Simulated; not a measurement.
# Cr2Cl4, r2SCAN: a self-consistent calculation at fixed positions

Program: an electronic-structure code (development build), plane waves with its own PAW datasets. The cell is a known structure type with other elements put in, at an estimated volume. It was generated, and needn't be a real material.

## Input

Lengths are in Å, energies in eV and positions fractional. Keys for the starting density, mixing and convergence are left out.

```yaml
crystal:
  lattice:
    - [5.89872983, 0.0, 0.0]
    - [0.0, 5.89872983, 0.0]
    - [0.0, 0.0, 3.87753995]
  atoms:
    - { symbol: Cr, position: [0.0, 0.0, 0.0], spin: 4.0 }
    - { symbol: Cr, position: [0.5, 0.5, 0.5], spin: 4.0 }
    - { symbol: Cl, position: [0.304, 0.304, 0.0] }
    - { symbol: Cl, position: [0.696, 0.696, 0.0] }
    - { symbol: Cl, position: [0.804, 0.196, 0.5] }
    - { symbol: Cl, position: [0.196, 0.804, 0.5] }
kpoints:
  mp_grid: { grid: [3, 3, 5], shift: [0.0, 0.0, 0.0] }
magnetization:
  spin_polarized: true
scf:
  occupations: { method: fermi_dirac, width: 0.0141 }
hamiltonian:
  pseudopotentials: { kind: paw }
  xc: r2scan
basis:
  ecutwfc: 500
```

## Result

- Free energy: -11107.5297 eV per cell, -1851.2550 eV per atom (its zero depends on the PAW datasets)
- Energy extrapolated to zero smearing: -11107.5292 eV per cell
- Valence electrons: 56
- k-points at the start of the run: 9
- Spin: collinear
- Total spin moment of the cell: about 8.0 μB

Electrons near each atom are the smooth valence density's integral over a sphere (radii in Å: Cr 1.40, Cl 1.28). The spheres may overlap, only waves up to 11 Å⁻¹ are summed, and the values aren't ionic charges. The spin moments are the program's own, from other spheres that don't overlap.

| Atom | Electrons | Spin moment, μB |
|---|---|---|
| Cr 1 | 12.88 | 3.61 |
| Cr 2 | 12.88 | 3.61 |
| Cl 3 | 6.26 | -0.02 |
| Cl 4 | 6.26 | -0.02 |
| Cl 5 | 6.26 | -0.02 |
| Cl 6 | 6.26 | -0.02 |

Long-wave Fourier components of the smooth valence density, as the integral over the cell of the density times exp(-iG·r), in electrons:

| h k l | d, Å | Re | Im |
|---|---|---|---|
| 1 1 0 | 4.171 | 24.0 | 0.00 |
| 1 -1 0 | 4.171 | 24.0 | 0.00 |
| 0 1 1 | 3.240 | 14.4 | 0.00 |
| 0 1 -1 | 3.240 | 14.4 | 0.00 |
| 1 0 1 | 3.240 | 14.4 | 0.00 |
| 1 0 -1 | 3.240 | 14.4 | 0.00 |
| 0 2 0 | 2.949 | 7.97 | 0.00 |
| 2 0 0 | 2.949 | 7.97 | 0.00 |
| 1 1 1 | 2.840 | -11.5 | 0.00 |
| 1 1 -1 | 2.840 | -11.5 | 0.00 |
| 1 -1 1 | 2.840 | 11.5 | 0.00 |
| 1 -1 -1 | 2.840 | 11.5 | 0.00 |
| 1 2 0 | 2.638 | 6.74 | 0.00 |
| 1 -2 0 | 2.638 | -6.74 | 0.00 |

This state isn't known to be the ground state.
